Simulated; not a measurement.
# H, r2SCAN: a self-consistent calculation at fixed positions

Program: an electronic-structure code (development build), plane waves with its own PAW datasets. The cell matches entry 1541654 of the Crystallography Open Database, at 0.977 times its volume per atom.

## Input

Lengths are in Å, energies in eV and positions fractional. Keys for the starting density, mixing and convergence are left out.

```yaml
crystal:
  lattice:
    - [0.0, 2.52106909, 2.52106909]
    - [2.52106909, 0.0, 2.52106909]
    - [2.52106909, 2.52106909, 0.0]
  atoms:
    - { symbol: H, position: [0.0, 0.0, 0.0] }
kpoints:
  mp_grid: { grid: [6, 6, 6], shift: [0.0, 0.0, 0.0] }
magnetization:
  spin_polarized: false
scf:
  occupations: { method: fermi_dirac }
  lower_state_search: "off"
hamiltonian:
  pseudopotentials: { kind: paw }
  xc: r2scan
basis:
  ecutwfc: 500
```

## Result

- Free energy: -12.7182 eV per cell, -12.7182 eV per atom (its zero depends on the PAW datasets)
- Energy extrapolated to zero smearing: -12.6899 eV per cell
- Valence electrons: 1
- k-points at the start of the run: 16
- Spin: not polarised

Electrons near each atom are the smooth valence density's integral over a sphere (radii in Å: H 0.66). The spheres may overlap, only waves up to 11 Å⁻¹ are summed, and the values aren't ionic charges.

| Atom | Electrons |
|---|---|
| H 1 | 0.39 |

Long-wave Fourier components of the smooth valence density, as its integral over the cell times exp(-iG·r), in electrons:

| h k l | d, Å | Re | Im |
|---|---|---|---|
| 0 0 1 | 2.911 | 0.49 | 0.00 |
| 0 1 0 | 2.911 | 0.49 | 0.00 |
| 1 0 0 | 2.911 | 0.49 | 0.00 |
| 1 1 1 | 2.911 | 0.49 | 0.00 |
| 0 1 1 | 2.521 | 0.41 | 0.00 |
| 1 0 1 | 2.521 | 0.41 | 0.00 |
| 1 1 0 | 2.521 | 0.41 | 0.00 |
| 0 1 -1 | 1.783 | 0.23 | 0.00 |
| 1 0 -1 | 1.783 | 0.23 | 0.00 |
| 1 1 2 | 1.783 | 0.23 | 0.00 |
| 1 2 1 | 1.783 | 0.23 | 0.00 |
| 1 -1 0 | 1.783 | 0.23 | 0.00 |
| 2 1 1 | 1.783 | 0.23 | 0.00 |
| 0 1 2 | 1.520 | 0.17 | 0.00 |

This state isn't known to be the ground state.
